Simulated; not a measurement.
# Fe2Sb2S4Cl2, r2SCAN: a self-consistent calculation at fixed positions

Program: an electronic-structure code (development build), plane waves with its own PAW datasets. The cell is a known structure type with other elements put in, at an estimated volume. It was generated, and needn't be a real material.

## Input

Lengths are in Å, energies in eV and positions fractional. Keys for the starting density, mixing and convergence are left out.

```yaml
crystal:
  lattice:
    - [0.0, 3.756613, 0.0]
    - [6.179404, -1.878307, 0.0]
    - [0.163184, 0.0, -9.348894]
  atoms:
    - { symbol: Fe, position: [0.0, 0.0, 0.5] }
    - { symbol: Sb, position: [0.291, 0.582, 0.8094] }
    - { symbol: Sb, position: [0.709, 0.418, 0.1906] }
    - { symbol: S, position: [0.924, 0.848, 0.757] }
    - { symbol: S, position: [0.076, 0.152, 0.243] }
    - { symbol: Cl, position: [0.366, 0.732, 0.4299] }
    - { symbol: Cl, position: [0.634, 0.268, 0.5701] }
    - { symbol: S, position: [0.36, 0.72, 0.04884] }
    - { symbol: S, position: [0.64, 0.28, 0.95116] }
    - { symbol: Fe, position: [0.0, 0.0, 0.0] }
kpoints:
  mp_grid: { grid: [5, 3, 2], shift: [0.5, 0.0, 0.0] }
magnetization:
  spin_polarized: false
scf:
  occupations: { method: fermi_dirac }
  lower_state_search: "off"
hamiltonian:
  pseudopotentials: { kind: paw }
  xc: r2scan
basis:
  ecutwfc: 500
```

## Result

- Free energy: -27762.6536 eV per cell, -2776.2654 eV per atom (its zero depends on the PAW datasets)
- Energy extrapolated to zero smearing: -27762.6487 eV per cell
- Valence electrons: 100
- k-points at the start of the run: 16
- Spin: not polarised

Electrons near each atom are the smooth valence density's integral over a sphere (radii in Å: Fe 1.40, Sb 1.40, S 1.32, Cl 1.28). The spheres may overlap, only waves up to 11 Å⁻¹ are summed, and the values aren't ionic charges.

| Atom | Electrons |
|---|---|
| Fe 1 | 15.04 |
| Sb 2 | 13.02 |
| Sb 3 | 13.02 |
| S 4 | 5.36 |
| S 5 | 5.36 |
| Cl 6 | 6.17 |
| Cl 7 | 6.17 |
| S 8 | 5.37 |
| S 9 | 5.37 |
| Fe 10 | 15.30 |

Long-wave Fourier components of the smooth valence density, as its integral over the cell times exp(-iG·r), in electrons:

| h k l | d, Å | Re | Im |
|---|---|---|---|
| 0 0 1 | 9.349 | 9.27 | 0.00 |
| 0 1 0 | 6.178 | 9.32 | 0.00 |
| 0 1 1 | 5.196 | -18.7 | 0.00 |
| 0 1 -1 | 5.114 | 3.12 | 0.00 |
| 0 0 2 | 4.674 | 15.6 | 0.00 |
| 0 1 2 | 3.760 | 22.3 | 0.00 |
| 0 1 -2 | 3.697 | 42.7 | 0.00 |
| 1 -1 0 | 3.594 | 15.7 | 0.00 |
| 1 0 0 | 3.594 | 15.7 | 0.00 |
| 1 0 1 | 3.361 | 10.1 | 0.00 |
| 1 -1 -1 | 3.361 | 10.1 | 0.00 |
| 1 -1 1 | 3.349 | -10.7 | 0.00 |
| 1 0 -1 | 3.349 | -10.7 | 0.00 |
| 0 0 3 | 3.116 | -15.4 | 0.00 |

This state isn't known to be the ground state.
